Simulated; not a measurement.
# As, PBE: a self-consistent calculation at fixed positions

Program: an electronic-structure code (development build), plane waves with its own PAW datasets. The cell is a known structure type with other elements put in, at an estimated volume. It was generated, and needn't be a real material.

## Input

Lengths are in Å, energies in eV and positions fractional. Keys for the starting density, mixing and convergence are left out.

```yaml
crystal:
  lattice:
    - [-1.736917, 1.736917, 1.736917]
    - [1.736917, -1.736917, 1.736917]
    - [1.736917, 1.736917, -1.736917]
  atoms:
    - { symbol: As, position: [0.0, 0.0, 0.0] }
kpoints:
  mp_grid: { grid: [7, 7, 7], shift: [0.5, 0.5, 0.5] }
magnetization:
  spin_polarized: false
scf:
  occupations: { method: fermi_dirac }
  lower_state_search: "off"
hamiltonian:
  pseudopotentials: { kind: paw }
  xc: pbe
basis:
  ecutwfc: 420
```

## Result

- Free energy: -4855.7032 eV per cell, -4855.7032 eV per atom (its zero depends on the PAW datasets)
- Energy extrapolated to zero smearing: -4855.6923 eV per cell
- Valence electrons: 15
- k-points at the start of the run: 20
- Spin: not polarised

Electrons near each atom are the smooth valence density's integral over a sphere (radii in Å: As 1.40). The spheres may overlap, only waves up to 11 Å⁻¹ are summed, and the values aren't ionic charges.

| Atom | Electrons |
|---|---|
| As 1 | 13.66 |

Long-wave Fourier components of the smooth valence density, as its integral over the cell times exp(-iG·r), in electrons:

| h k l | d, Å | Re | Im |
|---|---|---|---|
| 0 0 1 | 2.456 | 8.59 | 0.00 |
| 0 1 0 | 2.456 | 8.59 | 0.00 |
| 0 1 -1 | 2.456 | 8.59 | 0.00 |
| 1 0 0 | 2.456 | 8.59 | 0.00 |
| 1 0 -1 | 2.456 | 8.59 | 0.00 |
| 1 -1 0 | 2.456 | 8.59 | 0.00 |
| 1 1 -1 | 1.737 | 6.11 | 0.00 |
| 1 -1 1 | 1.737 | 6.11 | 0.00 |
| 1 -1 -1 | 1.737 | 6.11 | 0.00 |
| 0 1 1 | 1.418 | 4.74 | 0.00 |
| 0 1 -2 | 1.418 | 4.74 | 0.00 |
| 0 2 -1 | 1.418 | 4.74 | 0.00 |
| 1 0 1 | 1.418 | 4.74 | 0.00 |
| 1 0 -2 | 1.418 | 4.74 | 0.00 |

This state isn't known to be the ground state.
